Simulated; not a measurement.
# Rh6As4Yb, PBE: a self-consistent calculation at fixed positions

Program: an electronic-structure code (development build), plane waves with its own PAW datasets. The cell is strained, with displaced atoms. It was generated, and needn't be a real material.

## Input

Lengths are in Å, energies in eV and positions fractional. Keys for the starting density, mixing and convergence are left out.

```yaml
crystal:
  lattice:
    - [7.28222, 0.205705, -0.089498]
    - [-3.462964, 6.172425, 0.032531]
    - [-0.046624, -0.00735, 3.78543]
  atoms:
    - { symbol: Rh, position: [0.200916, 0.813009, 0.472832] }
    - { symbol: Rh, position: [0.598186, 0.795199, 0.526155] }
    - { symbol: Rh, position: [0.185591, 0.380953, 0.509078] }
    - { symbol: As, position: [0.804782, 0.181653, 0.498763] }
    - { symbol: As, position: [0.385388, 0.197534, 0.49588] }
    - { symbol: As, position: [0.817439, 0.62216, 0.484513] }
    - { symbol: As, position: [0.332141, 0.660281, 0.001639] }
    - { symbol: Yb, position: [0.998774, 0.994567, 0.994493] }
    - { symbol: Rh, position: [0.541179, 0.466626, 0.952887] }
    - { symbol: Rh, position: [0.923695, 0.469785, 0.998836] }
    - { symbol: Rh, position: [0.540458, 0.063227, 0.991255] }
kpoints:
  mp_grid: { grid: [3, 3, 5], shift: [0.5, 0.5, 0.0] }
magnetization:
  spin_polarized: false
scf:
  occupations: { method: fermi_dirac }
  lower_state_search: "off"
hamiltonian:
  pseudopotentials: { kind: paw }
  xc: pbe
basis:
  ecutwfc: 420
```

## Result

- Free energy: -71643.7154 eV per cell, -6513.0650 eV per atom (its zero depends on the PAW datasets)
- Energy extrapolated to zero smearing: -71643.5754 eV per cell
- Valence electrons: 186
- k-points at the start of the run: 23
- Spin: not polarised

Electrons near each atom are the smooth valence density's integral over a sphere (radii in Å: Rh 1.40, As 1.40, Yb 1.40). The spheres may overlap, only waves up to 11 Å⁻¹ are summed, and the values aren't ionic charges.

| Atom | Electrons |
|---|---|
| Rh 1 | 16.44 |
| Rh 2 | 16.50 |
| Rh 3 | 16.47 |
| As 4 | 14.43 |
| As 5 | 14.51 |
| As 6 | 14.50 |
| As 7 | 14.50 |
| Yb 8 | 22.10 |
| Rh 9 | 16.46 |
| Rh 10 | 16.40 |
| Rh 11 | 16.40 |

Long-wave Fourier components of the smooth valence density, as its integral over the cell times exp(-iG·r), in electrons:

| h k l | d, Å | Re | Im |
|---|---|---|---|
| 1 0 0 | 6.450 | -2.78 | -0.41 |
| 0 1 0 | 6.268 | -2.07 | 2.83 |
| 1 -1 0 | 6.141 | -2.19 | 1.02 |
| 0 0 1 | 3.785 | -4.54 | 4.15 |
| 1 1 0 | 3.715 | 4.56 | -0.85 |
| 2 -1 0 | 3.636 | 6.41 | -3.10 |
| 1 -2 0 | 3.538 | 2.47 | 1.62 |
| 1 0 -1 | 3.298 | 4.47 | 9.46 |
| 1 -1 -1 | 3.250 | 3.77 | -7.70 |
| 0 1 -1 | 3.244 | -1.15 | 1.68 |
| 0 1 1 | 3.236 | 2.54 | -2.73 |
| 1 0 1 | 3.232 | -0.87 | -1.15 |
| 2 0 0 | 3.225 | 11.0 | 6.69 |
| 1 -1 1 | 3.195 | -2.34 | 2.05 |

This state isn't known to be the ground state.
